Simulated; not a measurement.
# NaY3Ga2S8, a composed functional: a self-consistent calculation at fixed positions

Program: an electronic-structure code (development build), plane waves with its own PAW datasets. The cell is a slab in vacuum. It was generated, and needn't be a real material.

## Input

Lengths are in Å, energies in eV and positions fractional. Keys for the starting density, mixing and convergence are left out.

```yaml
crystal:
  lattice:
    - [6.121855, 0.0, 0.0]
    - [-0.033918, -7.551839, 0.0]
    - [0.0, 0.0, 22.51033335]
  atoms:
    - { symbol: Na, position: [0.499761, 0.050662, 0.37760436] }
    - { symbol: "Y", position: [0.000798, 0.794219, 0.52465303] }
    - { symbol: "Y", position: [0.994712, 0.549539, 0.37926895] }
    - { symbol: "Y", position: [0.997863, 0.295223, 0.52933061] }
    - { symbol: Ga, position: [0.59833, 0.046206, 0.57389786] }
    - { symbol: Ga, position: [0.393648, 0.54629, 0.47864438] }
    - { symbol: S, position: [0.230327, 0.055876, 0.57259905] }
    - { symbol: S, position: [0.763255, 0.550272, 0.4742605] }
    - { symbol: S, position: [0.77068, 0.815496, 0.61965698] }
    - { symbol: S, position: [0.760126, 0.266207, 0.62239564] }
    - { symbol: S, position: [0.764961, 0.039646, 0.48527561] }
    - { symbol: S, position: [0.243166, 0.778965, 0.42683757] }
    - { symbol: S, position: [0.245531, 0.554311, 0.56814232] }
    - { symbol: S, position: [0.239866, 0.314764, 0.43055809] }
kpoints:
  mp_grid: { grid: [3, 3, 1], shift: [0.0, 0.0, 0.0] }
magnetization:
  spin_polarized: false
scf:
  occupations: { method: methfessel_paxton, width: 0.019 }
  lower_state_search: "off"
hamiltonian:
  pseudopotentials: { kind: paw }
  xc: { exchange: { rpbe: 0.75, pbe: 0.25 }, correlation: vwn5 }
efield:
  axis: 3
  dipole_correction: true
basis:
  ecutwfc: 420
```

## Result

- Free energy: -28225.7170 eV per cell, -2016.1226 eV per atom (its zero depends on the PAW datasets)
- Energy extrapolated to zero smearing: -28225.7166 eV per cell
- Valence electrons: 116
- k-points at the start of the run: 5
- Spin: not polarised

Electrons near each atom are the smooth valence density's integral over a sphere (radii in Å: Na 1.40, Y 1.40, Ga 1.40, S 1.32). The spheres may overlap, only waves up to 11 Å⁻¹ are summed, and the values aren't ionic charges.

| Atom | Electrons |
|---|---|
| Na 1 | 8.18 |
| Y 2 | 9.14 |
| Y 3 | 8.93 |
| Y 4 | 9.11 |
| Ga 5 | 12.47 |
| Ga 6 | 12.45 |
| S 7 | 5.52 |
| S 8 | 5.60 |
| S 9 | 5.28 |
| S 10 | 5.32 |
| S 11 | 5.61 |
| S 12 | 5.52 |
| S 13 | 5.50 |
| S 14 | 5.51 |

Long-wave Fourier components of the smooth valence density, as its integral over the cell times exp(-iG·r), in electrons:

| h k l | d, Å | Re | Im |
|---|---|---|---|
| 0 0 1 | 22.510 | -101 | 0.92 |
| 0 0 2 | 11.255 | 65.6 | -3.31 |
| 0 1 0 | 7.552 | -0.45 | 0.49 |
| 0 0 3 | 7.503 | -26.0 | 6.88 |
| 0 1 1 | 7.160 | 4.75 | 8.31 |
| 0 1 -1 | 7.160 | -1.67 | -10.0 |
| 0 1 2 | 6.271 | -9.98 | -13.6 |
| 0 1 -2 | 6.271 | 0.71 | 17.4 |
| 1 0 0 | 6.122 | 2.87 | -0.27 |
| 1 0 1 | 5.907 | -12.4 | 2.05 |
| 1 0 -1 | 5.907 | 6.47 | 1.64 |
| 0 0 4 | 5.628 | -1.64 | -10.2 |
| 1 0 2 | 5.378 | 17.6 | -6.06 |
| 1 0 -2 | 5.378 | -10.6 | -4.01 |

This state isn't known to be the ground state.
